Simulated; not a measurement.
# Dy2N2, r2SCAN: a self-consistent calculation at fixed positions

Program: an electronic-structure code (development build), plane waves with its own PAW datasets. The cell is a known structure type with other elements put in, at an estimated volume. It was generated, and needn't be a real material.

## Input

Lengths are in Å, energies in eV and positions fractional. Keys for the starting density, mixing and convergence are left out.

```yaml
crystal:
  lattice:
    - [4.733924, 2.366962, 2.366962]
    - [2.366962, 4.733924, 2.366962]
    - [2.366962, 2.366962, 4.733924]
  symmetry: { detect: false, time_reversal: true }
  atoms:
    - { symbol: Dy, position: [0.0, 0.0, 0.0], spin: 5.0 }
    - { symbol: Dy, position: [0.5, 0.5, 0.5], spin: -5.0 }
    - { symbol: "N", position: [0.25, 0.25, 0.25] }
    - { symbol: "N", position: [0.75, 0.75, 0.75] }
kpoints:
  mp_grid: { grid: [6, 6, 6], shift: [0.5, 0.5, 0.5] }
magnetization:
  spin_polarized: true
scf:
  occupations: { method: fermi_dirac, width: 0.0289 }
hamiltonian:
  pseudopotentials: { kind: paw }
  xc: r2scan
basis:
  ecutwfc: 500
```

## Result

- Free energy: -22013.1878 eV per cell, -5503.2969 eV per atom (its zero depends on the PAW datasets)
- Energy extrapolated to zero smearing: -22013.1865 eV per cell
- Valence electrons: 50
- k-points at the start of the run: 108
- Spin: collinear
- Total spin moment of the cell: about 0.0 μB

Electrons near each atom are the smooth valence density's integral over a sphere (radii in Å: Dy 1.40, N 1.02). The spheres may overlap, only waves up to 11 Å⁻¹ are summed, and the values aren't ionic charges. The spin moments are the program's own, from other spheres that don't overlap.

| Atom | Electrons | Spin moment, μB |
|---|---|---|
| Dy 1 | 18.08 | 4.95 |
| Dy 2 | 18.08 | -4.95 |
| N 3 | 4.97 | 0.00 |
| N 4 | 4.97 | 0.00 |

Long-wave Fourier components of the smooth valence density, as its integral over the cell times exp(-iG·r), in electrons:

| h k l | d, Å | Re | Im |
|---|---|---|---|
| 0 1 1 | 2.733 | 16.9 | 0.00 |
| 1 0 1 | 2.733 | 16.9 | 0.00 |
| 1 1 0 | 2.733 | 16.9 | 0.00 |
| 2 2 2 | 2.733 | 16.9 | 0.00 |
| 1 1 2 | 2.367 | 26.1 | 0.00 |
| 1 2 1 | 2.367 | 26.1 | 0.00 |
| 2 1 1 | 2.367 | 26.1 | 0.00 |
| 0 1 -1 | 1.674 | 15.8 | 0.00 |
| 1 -1 0 | 1.674 | 15.8 | 0.00 |
| 2 3 3 | 1.674 | 15.9 | 0.00 |
| 3 2 3 | 1.674 | 15.9 | 0.00 |
| 3 3 2 | 1.674 | 15.9 | 0.00 |
| 1 0 -1 | 1.674 | 15.8 | 0.00 |
| 3 4 3 | 1.427 | 8.14 | 0.00 |

This state isn't known to be the ground state. An open f shell has many self-consistent states, and a run often ends in a higher one.
